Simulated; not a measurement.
# Ru4As4Se4, PBE: a self-consistent calculation at fixed positions

Program: an electronic-structure code (development build), plane waves with its own PAW datasets. The cell is a known structure type with other elements put in, then strained and with its atoms displaced. It was generated, and needn't be a real material.

## Input

Lengths are in Å, energies in eV and positions fractional. Keys for the starting density, mixing and convergence are left out.

```yaml
crystal:
  lattice:
    - [5.816221, -0.021374, -0.021776]
    - [-0.021374, 5.863846, 0.02515]
    - [-0.021776, 0.02515, 5.79332]
  atoms:
    - { symbol: Ru, position: [0.008439, 0.993066, 0.028256] }
    - { symbol: Ru, position: [0.525111, 0.016661, 0.477585] }
    - { symbol: Ru, position: [0.524342, 0.509032, 0.003807] }
    - { symbol: Ru, position: [0.977196, 0.516297, 0.503177] }
    - { symbol: As, position: [0.618953, 0.608353, 0.618877] }
    - { symbol: As, position: [0.883595, 0.377171, 0.104206] }
    - { symbol: As, position: [0.109106, 0.884187, 0.377373] }
    - { symbol: As, position: [0.383858, 0.132537, 0.871672] }
    - { symbol: Se, position: [0.378523, 0.374521, 0.389316] }
    - { symbol: Se, position: [0.131919, 0.636634, 0.890612] }
    - { symbol: Se, position: [0.897117, 0.126078, 0.610251] }
    - { symbol: Se, position: [0.622288, 0.896198, 0.131622] }
kpoints:
  mp_grid: { grid: [3, 3, 3], shift: [0.5, 0.5, 0.0] }
magnetization:
  spin_polarized: false
scf:
  occupations: { method: fermi_dirac }
  lower_state_search: "off"
hamiltonian:
  pseudopotentials: { kind: paw }
  xc: pbe
basis:
  ecutwfc: 420
```

## Result

- Free energy: -64815.8938 eV per cell, -5401.3245 eV per atom (its zero depends on the PAW datasets)
- Energy extrapolated to zero smearing: -64815.7420 eV per cell
- Valence electrons: 188
- k-points at the start of the run: 14
- Spin: not polarised

Electrons near each atom are the smooth valence density's integral over a sphere (radii in Å: Ru 1.40, As 1.40, Se 1.40). The spheres may overlap, only waves up to 11 Å⁻¹ are summed, and the values aren't ionic charges.

| Atom | Electrons |
|---|---|
| Ru 1 | 15.73 |
| Ru 2 | 15.67 |
| Ru 3 | 15.59 |
| Ru 4 | 15.58 |
| As 5 | 14.51 |
| As 6 | 14.44 |
| As 7 | 14.63 |
| As 8 | 14.24 |
| Se 9 | 15.37 |
| Se 10 | 15.34 |
| Se 11 | 15.40 |
| Se 12 | 15.58 |

Long-wave Fourier components of the smooth valence density, as the integral over the cell of the density times exp(-iG·r), in electrons:

| h k l | d, Å | Re | Im |
|---|---|---|---|
| 0 1 0 | 5.864 | 0.97 | -1.34 |
| 1 0 0 | 5.816 | 1.15 | 4.33 |
| 0 0 1 | 5.793 | -0.84 | -4.65 |
| 1 -1 0 | 4.144 | 1.80 | -4.05 |
| 0 1 1 | 4.139 | 0.72 | -2.54 |
| 1 0 -1 | 4.120 | -1.73 | -3.11 |
| 1 1 0 | 4.114 | 2.77 | 3.17 |
| 0 1 -1 | 4.103 | -1.61 | 10.6 |
| 1 0 1 | 4.089 | 2.05 | -1.94 |
| 1 -1 -1 | 3.389 | 2.01 | 0.74 |
| 1 1 1 | 3.356 | 11.9 | -0.74 |
| 1 1 -1 | 3.353 | 6.45 | -4.58 |
| 1 -1 1 | 3.353 | 6.22 | -0.92 |
| 0 2 0 | 2.932 | 41.1 | -4.21 |

This state isn't known to be the ground state.
